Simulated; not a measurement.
# Lu4Ru4B8, PBE: a self-consistent calculation at fixed positions

Program: an electronic-structure code (development build), plane waves with its own PAW datasets. The cell is strained, with displaced atoms. It was generated, and needn't be a real material.

## Input

Lengths are in Å, energies in eV and positions fractional. Keys for the starting density, mixing and convergence are left out.

```yaml
crystal:
  lattice:
    - [5.704302, -0.04327, 0.00947]
    - [-0.038949, 5.186164, 0.050954]
    - [0.010244, 0.061235, 6.202999]
  atoms:
    - { symbol: Lu, position: [0.010733, 0.240335, 0.164816] }
    - { symbol: Lu, position: [0.497803, 0.758234, 0.657018] }
    - { symbol: Lu, position: [0.516615, 0.248835, 0.337308] }
    - { symbol: Lu, position: [0.980298, 0.746185, 0.831239] }
    - { symbol: Ru, position: [0.187731, 0.250304, 0.686087] }
    - { symbol: Ru, position: [0.313095, 0.759843, 0.18875] }
    - { symbol: Ru, position: [0.680116, 0.242467, 0.823459] }
    - { symbol: Ru, position: [0.807049, 0.755545, 0.32083] }
    - { symbol: B, position: [0.356286, 0.086671, 0.964974] }
    - { symbol: B, position: [0.137815, 0.913255, 0.461004] }
    - { symbol: B, position: [0.854246, 0.402982, 0.532549] }
    - { symbol: B, position: [0.646879, 0.597056, 0.040001] }
    - { symbol: B, position: [0.63855, 0.924102, 0.031253] }
    - { symbol: B, position: [0.854875, 0.085936, 0.534004] }
    - { symbol: B, position: [0.142134, 0.589346, 0.47422] }
    - { symbol: B, position: [0.364895, 0.408866, 0.972345] }
kpoints:
  mp_grid: { grid: [3, 4, 3], shift: [0.5, 0.0, 0.5] }
magnetization:
  spin_polarized: false
scf:
  occupations: { method: fermi_dirac }
  lower_state_search: "off"
hamiltonian:
  pseudopotentials: { kind: paw }
  xc: pbe
basis:
  ecutwfc: 420
```

## Result

- Free energy: -83701.2404 eV per cell, -5231.3275 eV per atom (its zero depends on the PAW datasets)
- Energy extrapolated to zero smearing: -83701.1092 eV per cell
- Valence electrons: 188
- k-points at the start of the run: 19
- Spin: not polarised

Electrons near each atom are the smooth valence density's integral over a sphere (radii in Å: Lu 1.40, Ru 1.40, B 1.15). The spheres may overlap, only waves up to 11 Å⁻¹ are summed, and the values aren't ionic charges.

| Atom | Electrons |
|---|---|
| Lu 1 | 23.23 |
| Lu 2 | 23.24 |
| Lu 3 | 23.27 |
| Lu 4 | 23.23 |
| Ru 5 | 15.57 |
| Ru 6 | 15.59 |
| Ru 7 | 15.67 |
| Ru 8 | 15.64 |
| B 9 | 3.41 |
| B 10 | 3.34 |
| B 11 | 3.33 |
| B 12 | 3.28 |
| B 13 | 3.39 |
| B 14 | 3.36 |
| B 15 | 3.28 |
| B 16 | 3.27 |

Long-wave Fourier components of the smooth valence density, as its integral over the cell times exp(-iG·r), in electrons:

| h k l | d, Å | Re | Im |
|---|---|---|---|
| 0 0 1 | 6.202 | -1.71 | -0.46 |
| 1 0 0 | 5.704 | -1.27 | 3.35 |
| 0 1 0 | 5.185 | 4.29 | -0.17 |
| 1 0 1 | 4.206 | 23.1 | 0.35 |
| 1 0 -1 | 4.191 | 24.9 | -0.94 |
| 0 1 1 | 4.017 | -22.6 | -3.57 |
| 0 1 -1 | 3.940 | 23.0 | -1.03 |
| 1 -1 0 | 3.866 | 0.93 | 0.11 |
| 1 1 0 | 3.808 | -2.54 | 0.16 |
| 1 -1 -1 | 3.299 | -7.86 | -1.58 |
| 1 1 1 | 3.270 | 5.95 | -4.60 |
| 1 -1 1 | 3.263 | -6.41 | -0.41 |
| 1 1 -1 | 3.221 | 10.3 | 5.25 |
| 0 0 2 | 3.101 | -48.0 | 0.46 |

This state isn't known to be the ground state.
